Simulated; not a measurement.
# K3Cl9Ga2, PBE: a self-consistent calculation at fixed positions

Program: an electronic-structure code (development build), plane waves with its own PAW datasets. The cell is a known structure type with other elements put in, at an estimated volume. It was generated, and needn't be a real material.

## Input

Lengths are in Å, energies in eV and positions fractional. Keys for the starting density, mixing and convergence are left out.

```yaml
crystal:
  lattice:
    - [3.667225, 6.351818, 0.0]
    - [-3.667225, 6.351818, 0.0]
    - [0.0, 0.0, 8.979488]
  atoms:
    - { symbol: K, position: [0.3333, 0.3334, 0.3241] }
    - { symbol: K, position: [0.6667, 0.6666, 0.6759] }
    - { symbol: Cl, position: [0.3569, 0.8484, 0.3219] }
    - { symbol: Cl, position: [0.7947, 0.3569, 0.3219] }
    - { symbol: Cl, position: [0.8484, 0.7947, 0.3219] }
    - { symbol: Cl, position: [0.2053, 0.1516, 0.6781] }
    - { symbol: Cl, position: [0.1516, 0.6431, 0.6781] }
    - { symbol: Cl, position: [0.6431, 0.2053, 0.6781] }
    - { symbol: Cl, position: [0.4705, 0.5295, 0.0] }
    - { symbol: Cl, position: [0.0, 0.4705, 0.0] }
    - { symbol: Cl, position: [0.5295, 0.0, 0.0] }
    - { symbol: K, position: [0.0, 0.0, 0.0] }
    - { symbol: Ga, position: [0.3333, 0.3334, 0.8139] }
    - { symbol: Ga, position: [0.6667, 0.6666, 0.1861] }
kpoints:
  mp_grid: { grid: [3, 3, 2], shift: [0.0, 0.0, 0.0] }
magnetization:
  spin_polarized: false
scf:
  occupations: { method: fermi_dirac }
  lower_state_search: "off"
hamiltonian:
  pseudopotentials: { kind: paw }
  xc: pbe
basis:
  ecutwfc: 420
```

## Result

- Free energy: -21914.8625 eV per cell, -1565.3473 eV per atom (its zero depends on the PAW datasets)
- Energy extrapolated to zero smearing: -21914.8620 eV per cell
- Valence electrons: 116
- k-points at the start of the run: 8
- Spin: not polarised

Electrons near each atom are the smooth valence density's integral over a sphere (radii in Å: K 1.40, Cl 1.28, Ga 1.40). The spheres may overlap, only waves up to 11 Å⁻¹ are summed, and the values aren't ionic charges.

| Atom | Electrons |
|---|---|
| K 1 | 7.76 |
| K 2 | 7.76 |
| Cl 3 | 6.19 |
| Cl 4 | 6.19 |
| Cl 5 | 6.19 |
| Cl 6 | 6.19 |
| Cl 7 | 6.19 |
| Cl 8 | 6.19 |
| Cl 9 | 6.16 |
| Cl 10 | 6.16 |
| Cl 11 | 6.16 |
| K 12 | 7.77 |
| Ga 13 | 11.86 |
| Ga 14 | 11.86 |

Long-wave Fourier components of the smooth valence density, as its integral over the cell times exp(-iG·r), in electrons:

| h k l | d, Å | Re | Im |
|---|---|---|---|
| 0 0 1 | 8.979 | 12.8 | 0.00 |
| 0 1 0 | 6.352 | -14.6 | 0.00 |
| 1 0 0 | 6.352 | -14.6 | 0.00 |
| 1 1 0 | 6.352 | -14.6 | 0.00 |
| 0 1 1 | 5.186 | 16.1 | 0.00 |
| 0 1 -1 | 5.186 | -17.5 | 0.00 |
| 1 0 1 | 5.186 | 16.1 | 0.00 |
| 1 0 -1 | 5.186 | -17.5 | 0.00 |
| 1 1 1 | 5.186 | -17.5 | 0.00 |
| 1 1 -1 | 5.186 | 16.1 | 0.00 |
| 0 0 2 | 4.490 | -19.8 | 0.00 |
| 1 2 0 | 3.667 | 23.7 | -2.60 |
| 1 -1 0 | 3.667 | 23.7 | -2.60 |
| 2 1 0 | 3.667 | 23.7 | 2.60 |

This state isn't known to be the ground state.
